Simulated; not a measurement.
# MgTl3Y3, PBE: a self-consistent calculation at fixed positions

Program: an electronic-structure code (development build), plane waves with its own PAW datasets. The system is an isolated atom, molecule or cluster in a periodic box.

## Input

Lengths are in Å, energies in eV and positions fractional. Keys for the starting density, mixing and convergence are left out.

```yaml
crystal:
  lattice:
    - [12.035614, 0.0, 0.0]
    - [0.0, 13.261376, 0.0]
    - [0.0, 0.0, 12.080501]
  atoms:
    - { symbol: Mg, position: [0.477611875, 0.520072278, 0.556037594] }
    - { symbol: Tl, position: [0.666652523, 0.492509414, 0.417618728] }
    - { symbol: "Y", position: [0.452014403, 0.386157624, 0.332108866] }
    - { symbol: "Y", position: [0.637006365, 0.302535855, 0.558748751] }
    - { symbol: Tl, position: [0.333347477, 0.584978495, 0.38493273] }
    - { symbol: Tl, position: [0.400148372, 0.344875951, 0.667891134] }
    - { symbol: "Y", position: [0.555078073, 0.697464145, 0.386194718] }
kpoints:
  mp_grid: { grid: [1, 1, 1], shift: [0.0, 0.0, 0.0] }
magnetization:
  spin_polarized: false
scf:
  occupations: { method: gaussian, width: 0.1223 }
  lower_state_search: "off"
hamiltonian:
  pseudopotentials: { kind: paw }
  xc: pbe
basis:
  ecutwfc: 420
```

## Result

- Free energy: -47792.6352 eV per cell, -6827.5193 eV per atom (its zero depends on the PAW datasets)
- Energy extrapolated to zero smearing: -47792.5464 eV per cell
- Valence electrons: 82
- k-points at the start of the run: 1
- Spin: not polarised

Electrons near each atom are the smooth valence density's integral over a sphere (radii in Å: Mg 1.40, Tl 1.40, Y 1.40). The spheres may overlap, only waves up to 11 Å⁻¹ are summed, and the values aren't ionic charges.

| Atom | Electrons |
|---|---|
| Mg 1 | 8.93 |
| Tl 2 | 11.37 |
| Y 3 | 8.76 |
| Y 4 | 8.76 |
| Tl 5 | 11.32 |
| Tl 6 | 11.22 |
| Y 7 | 8.77 |

Long-wave Fourier components of the smooth valence density, as its integral over the cell times exp(-iG·r), in electrons:

| h k l | d, Å | Re | Im |
|---|---|---|---|
| 0 1 0 | 13.261 | -54.9 | -10.1 |
| 0 0 1 | 12.081 | -58.0 | -12.2 |
| 1 0 0 | 12.036 | -58.3 | -0.53 |
| 0 1 1 | 8.931 | 55.4 | 15.7 |
| 0 1 -1 | 8.931 | 23.8 | -6.61 |
| 1 1 0 | 8.912 | 40.3 | 9.98 |
| 1 -1 0 | 8.912 | 35.9 | -5.29 |
| 1 0 1 | 8.526 | 42.6 | 2.61 |
| 1 0 -1 | 8.526 | 38.6 | -11.2 |
| 1 1 1 | 7.172 | -43.4 | -10.0 |
| 1 1 -1 | 7.172 | -20.1 | 6.46 |
| 1 -1 1 | 7.172 | -13.0 | 1.30 |
| 1 -1 -1 | 7.172 | -32.0 | 6.73 |
| 0 2 0 | 6.631 | 8.78 | 8.03 |

This state isn't known to be the ground state.
